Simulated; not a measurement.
# AuSbLi2, PBE with spin-orbit coupling: a self-consistent calculation at fixed positions

Program: an electronic-structure code (development build), plane waves with its own PAW datasets. The cell is a known structure type with other elements put in, at an estimated volume. It was generated, and needn't be a real material.

## Input

Lengths are in Å, energies in eV and positions fractional. Keys for the starting density, mixing and convergence are left out.

```yaml
crystal:
  lattice:
    - [0.0, 3.310161, 3.310161]
    - [3.310161, 0.0, 3.310161]
    - [3.310161, 3.310161, 0.0]
  atoms:
    - { symbol: Au, position: [0.75, 0.75, 0.75] }
    - { symbol: Sb, position: [0.0, 0.0, 0.0] }
    - { symbol: Li, position: [0.25, 0.25, 0.25] }
    - { symbol: Li, position: [0.5, 0.5, 0.5] }
kpoints:
  mp_grid: { grid: [5, 5, 5], shift: [0.0, 0.0, 0.0] }
magnetization:
  noncollinear: true
  spin_orbit: true
scf:
  occupations: { method: fermi_dirac }
hamiltonian:
  pseudopotentials: { kind: paw_fr }
  xc: pbe
basis:
  ecutwfc: 420
```

## Result

- Free energy: -20085.1971 eV per cell, -5021.2993 eV per atom (its zero depends on the PAW datasets)
- Energy extrapolated to zero smearing: -20085.1841 eV per cell
- Valence electrons: 40
- k-points at the start of the run: 10
- Spin: spinor wavefunctions, with every site's spin moment under 0.01 μB

Electrons near each atom are the smooth valence density's integral over a sphere (radii in Å: Au 1.40, Sb 1.40, Li 1.40). The spheres may overlap, only waves up to 11 Å⁻¹ are summed, and the values aren't ionic charges.

| Atom | Electrons |
|---|---|
| Au 1 | 17.84 |
| Sb 2 | 13.15 |
| Li 3 | 2.65 |
| Li 4 | 2.62 |

Long-wave Fourier components of the smooth valence density, as its integral over the cell times exp(-iG·r), in electrons:

| h k l | d, Å | Re | Im |
|---|---|---|---|
| 0 0 1 | 3.822 | 8.49 | 11.9 |
| 0 1 0 | 3.822 | 8.49 | 11.9 |
| 1 0 0 | 3.822 | 8.49 | 11.9 |
| 1 1 1 | 3.822 | 8.49 | -11.9 |
| 0 1 1 | 3.310 | -3.08 | 0.00 |
| 1 0 1 | 3.310 | -3.08 | 0.00 |
| 1 1 0 | 3.310 | -3.08 | 0.00 |
| 0 1 -1 | 2.341 | 19.0 | 0.00 |
| 1 0 -1 | 2.341 | 19.0 | 0.00 |
| 1 1 2 | 2.341 | 19.0 | 0.00 |
| 1 -1 0 | 2.341 | 19.0 | 0.00 |
| 1 2 1 | 2.341 | 19.0 | 0.00 |
| 2 1 1 | 2.341 | 19.0 | 0.00 |
| 0 1 2 | 1.996 | 4.33 | -5.47 |

This state isn't known to be the ground state.
